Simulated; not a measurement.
# PdNiF4, a composed functional: a self-consistent calculation at fixed positions

Program: an electronic-structure code (development build), plane waves with its own PAW datasets. The cell is a known structure type with other elements put in, at an estimated volume. It was generated, and needn't be a real material.

## Input

Lengths are in Å, energies in eV and positions fractional. Keys for the starting density, mixing and convergence are left out.

```yaml
crystal:
  lattice:
    - [3.34075108, 0.0, 0.0]
    - [0.0, 3.34075108, 0.0]
    - [0.0, 0.0, 5.89489943]
  atoms:
    - { symbol: Pd, position: [0.0, 0.0, 0.0], spin: 1.0 }
    - { symbol: Ni, position: [0.5, 0.5, 0.5], spin: -2.0 }
    - { symbol: F, position: [0.5, 0.0, 0.5] }
    - { symbol: F, position: [0.0, 0.5, 0.5] }
    - { symbol: F, position: [0.5, 0.5, 0.215] }
    - { symbol: F, position: [0.5, 0.5, 0.785] }
kpoints:
  mp_grid: { grid: [5, 5, 3], shift: [0, 0, 0] }
magnetization:
  spin_polarized: true
scf:
  occupations: { method: methfessel_paxton, width: 0.0406 }
hamiltonian:
  pseudopotentials: { kind: paw }
  xc: { preset: r2scan0, exx: 0.108 }
basis:
  ecutwfc: 500
```

## Result

- Free energy: -16062.4228 eV per cell, -2677.0705 eV per atom (its zero depends on the PAW datasets)
- Energy extrapolated to zero smearing: -16062.4227 eV per cell
- Valence electrons: 64
- k-points at the start of the run: 12
- Spin: collinear
- Total spin moment of the cell: about 0.0 μB

Electrons near each atom are the smooth valence density's integral over a sphere (radii in Å: Pd 1.40, Ni 1.38, F 0.96). The spheres may overlap, only waves up to 11 Å⁻¹ are summed, and the values aren't ionic charges. The spin moments are the program's own, from other spheres that don't overlap.

| Atom | Electrons | Spin moment, μB |
|---|---|---|
| Pd 1 | 16.69 | 0.89 |
| Ni 2 | 22.11 | -0.89 |
| F 3 | 7.02 | -0.02 |
| F 4 | 7.02 | -0.02 |
| F 5 | 6.82 | 0.04 |
| F 6 | 6.82 | 0.04 |

Long-wave Fourier components of the smooth valence density, as its integral over the cell times exp(-iG·r), in electrons:

| h k l | d, Å | Re | Im |
|---|---|---|---|
| 0 0 1 | 5.895 | -10.9 | 0.00 |
| 0 1 0 | 3.341 | -12.8 | 0.00 |
| 1 0 0 | 3.341 | -12.8 | 0.00 |
| 0 0 2 | 2.947 | 25.6 | 0.00 |
| 0 1 1 | 2.906 | 22.1 | 0.00 |
| 0 1 -1 | 2.906 | 22.1 | 0.00 |
| 1 0 1 | 2.906 | 22.1 | 0.00 |
| 1 0 -1 | 2.906 | 22.1 | 0.00 |
| 1 1 0 | 2.362 | 21.1 | 0.00 |
| 1 -1 0 | 2.362 | 21.1 | 0.00 |
| 0 1 2 | 2.210 | 5.45 | 0.00 |
| 0 1 -2 | 2.210 | 5.45 | 0.00 |
| 1 0 2 | 2.210 | 5.45 | 0.00 |
| 1 0 -2 | 2.210 | 5.45 | 0.00 |

This state isn't known to be the ground state.
